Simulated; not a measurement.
# Os8Sb16, r2SCAN: a self-consistent calculation at fixed positions

Program: an electronic-structure code (development build), plane waves with its own PAW datasets. The cell is disordered. It was generated, and needn't be a real material.

## Input

Lengths are in Å, energies in eV and positions fractional. Keys for the starting density, mixing and convergence are left out.

```yaml
crystal:
  lattice:
    - [9.10715, 1.519476, 0.69965]
    - [-0.368951, 7.150185, -1.286348]
    - [1.098788, 1.202878, 8.092568]
  atoms:
    - { symbol: Os, position: [0.126428, 0.805566, 0.606836] }
    - { symbol: Os, position: [0.669762, 0.862536, 0.732349] }
    - { symbol: Os, position: [0.98414, 0.386807, 0.374879] }
    - { symbol: Os, position: [0.903478, 0.782653, 0.241278] }
    - { symbol: Os, position: [0.793178, 0.10662, 0.985809] }
    - { symbol: Os, position: [0.949406, 0.151482, 0.648516] }
    - { symbol: Os, position: [0.717791, 0.133737, 0.483304] }
    - { symbol: Os, position: [0.472992, 0.501813, 0.065161] }
    - { symbol: Sb, position: [0.480134, 0.070252, 0.007422] }
    - { symbol: Sb, position: [0.115729, 0.035859, 0.224736] }
    - { symbol: Sb, position: [0.523393, 0.477492, 0.559099] }
    - { symbol: Sb, position: [0.300958, 0.807752, 0.925726] }
    - { symbol: Sb, position: [0.26449, 0.505216, 0.378299] }
    - { symbol: Sb, position: [0.36636, 0.013548, 0.615867] }
    - { symbol: Sb, position: [0.506516, 0.23059, 0.300443] }
    - { symbol: Sb, position: [0.107871, 0.127825, 0.902015] }
    - { symbol: Sb, position: [0.132785, 0.520765, 0.065078] }
    - { symbol: Sb, position: [0.671952, 0.771124, 0.06499] }
    - { symbol: Sb, position: [0.10657, 0.446774, 0.715064] }
    - { symbol: Sb, position: [0.610056, 0.793885, 0.416294] }
    - { symbol: Sb, position: [0.373527, 0.838177, 0.265262] }
    - { symbol: Sb, position: [0.792149, 0.504863, 0.795923] }
    - { symbol: Sb, position: [0.741137, 0.45656, 0.226795] }
    - { symbol: Sb, position: [0.358559, 0.322704, 0.824698] }
kpoints:
  mp_grid: { grid: [2, 3, 3], shift: [0.0, 0.5, 0.0] }
magnetization:
  spin_polarized: false
scf:
  occupations: { method: gaussian, width: 0.1681 }
  lower_state_search: "off"
hamiltonian:
  pseudopotentials: { kind: paw }
  xc: r2scan
basis:
  ecutwfc: 500
```

## Result

- Free energy: -195133.7991 eV per cell, -8130.5750 eV per atom (its zero depends on the PAW datasets)
- Energy extrapolated to zero smearing: -195133.6420 eV per cell
- Valence electrons: 368
- k-points at the start of the run: 10
- Spin: not polarised

Electrons near each atom are the smooth valence density's integral over a sphere (radii in Å: Os 1.40, Sb 1.40). The spheres may overlap, only waves up to 11 Å⁻¹ are summed, and the values aren't ionic charges.

| Atom | Electrons |
|---|---|
| Os 1 | 14.53 |
| Os 2 | 14.54 |
| Os 3 | 14.57 |
| Os 4 | 14.57 |
| Os 5 | 14.49 |
| Os 6 | 14.55 |
| Os 7 | 14.53 |
| Os 8 | 14.77 |
| Sb 9 | 13.39 |
| Sb 10 | 13.15 |
| Sb 11 | 13.26 |
| Sb 12 | 13.21 |
| Sb 13 | 13.25 |
| Sb 14 | 13.21 |
| Sb 15 | 13.34 |
| Sb 16 | 13.31 |
| Sb 17 | 13.20 |
| Sb 18 | 13.38 |
| Sb 19 | 13.28 |
| Sb 20 | 13.43 |
| Sb 21 | 13.35 |
| Sb 22 | 13.05 |
| Sb 23 | 13.21 |
| Sb 24 | 13.45 |

Long-wave Fourier components of the smooth valence density, as its integral over the cell times exp(-iG·r), in electrons:

| h k l | d, Å | Re | Im |
|---|---|---|---|
| 1 0 0 | 8.960 | -16.9 | -2.08 |
| 0 0 1 | 8.021 | 5.21 | -10.3 |
| 0 1 0 | 7.226 | 3.10 | -4.05 |
| 1 0 1 | 6.821 | 4.42 | 5.25 |
| 1 1 0 | 5.952 | -5.19 | -8.33 |
| 0 1 -1 | 5.540 | -12.9 | -8.19 |
| 1 0 -1 | 5.383 | -16.8 | -18.2 |
| 1 -1 0 | 5.346 | -5.00 | 20.9 |
| 0 1 1 | 5.212 | 19.9 | 16.6 |
| 1 1 1 | 5.039 | -2.58 | -9.69 |
| 1 -1 1 | 4.884 | 2.07 | -0.40 |
| 1 1 -1 | 4.556 | -14.0 | 4.23 |
| 2 0 0 | 4.480 | -1.66 | -15.6 |
| 2 0 1 | 4.370 | -12.1 | -5.94 |

This state isn't known to be the ground state.
